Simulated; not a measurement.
# Ga3Tb3Mn3, PBE: a self-consistent calculation at fixed positions

Program: an electronic-structure code (development build), plane waves with its own PAW datasets. The cell is a known structure type with other elements put in, then strained and with its atoms displaced. It was generated, and needn't be a real material.

## Input

Lengths are in Å, energies in eV and positions fractional. Keys for the starting density, mixing and convergence are left out.

```yaml
crystal:
  lattice:
    - [3.492808, 5.80899, 0.200217]
    - [-3.65112, 5.900391, 0.349947]
    - [-0.091219, 0.193512, 4.395093]
  atoms:
    - { symbol: Ga, position: [0.26432, 0.780026, 0.027203] }
    - { symbol: Ga, position: [0.753967, 0.003623, 0.990631] }
    - { symbol: Ga, position: [0.956832, 0.263421, 0.090929] }
    - { symbol: Tb, position: [0.566732, 0.409691, 0.477493] }
    - { symbol: Tb, position: [0.412225, 0.021354, 0.521443] }
    - { symbol: Tb, position: [0.009531, 0.546463, 0.520522] }
    - { symbol: Mn, position: [0.999999, 0.972069, 0.480058] }
    - { symbol: Mn, position: [0.335428, 0.36003, 0.957988] }
    - { symbol: Mn, position: [0.692634, 0.636245, 0.956918] }
kpoints:
  mp_grid: { grid: [3, 3, 4], shift: [0.5, 0.5, 0.5] }
magnetization:
  spin_polarized: false
scf:
  occupations: { method: fermi_dirac }
  lower_state_search: "off"
hamiltonian:
  pseudopotentials: { kind: paw }
  xc: pbe
basis:
  ecutwfc: 420
```

## Result

- Free energy: -52860.3522 eV per cell, -5873.3725 eV per atom (its zero depends on the PAW datasets)
- Energy extrapolated to zero smearing: -52859.1659 eV per cell
- Valence electrons: 141
- k-points at the start of the run: 18
- Spin: not polarised

Electrons near each atom are the smooth valence density's integral over a sphere (radii in Å: Ga 1.40, Tb 1.40, Mn 1.40). The spheres may overlap, only waves up to 11 Å⁻¹ are summed, and the values aren't ionic charges.

| Atom | Electrons |
|---|---|
| Ga 1 | 12.02 |
| Ga 2 | 12.00 |
| Ga 3 | 12.18 |
| Tb 4 | 16.98 |
| Tb 5 | 16.90 |
| Tb 6 | 16.98 |
| Mn 7 | 14.39 |
| Mn 8 | 14.38 |
| Mn 9 | 14.45 |

Long-wave Fourier components of the smooth valence density, as its integral over the cell times exp(-iG·r), in electrons:

| h k l | d, Å | Re | Im |
|---|---|---|---|
| 0 1 0 | 6.154 | -4.66 | -4.61 |
| 1 0 0 | 6.027 | -0.25 | 1.34 |
| 1 1 0 | 5.836 | 2.18 | 1.60 |
| 0 0 1 | 4.378 | -1.44 | -0.19 |
| 0 1 1 | 3.714 | -8.78 | 0.94 |
| 1 1 1 | 3.664 | -3.38 | -15.2 |
| 1 -1 0 | 3.569 | 4.38 | -8.27 |
| 1 0 1 | 3.564 | -2.96 | -1.70 |
| 1 0 -1 | 3.521 | -4.27 | 12.7 |
| 1 2 0 | 3.450 | 15.9 | 0.24 |
| 0 1 -1 | 3.437 | 0.62 | 6.74 |
| 2 1 0 | 3.383 | 7.51 | 0.16 |
| 1 1 -1 | 3.360 | 7.95 | 7.88 |
| 0 2 0 | 3.077 | 24.4 | 9.15 |

This state isn't known to be the ground state.
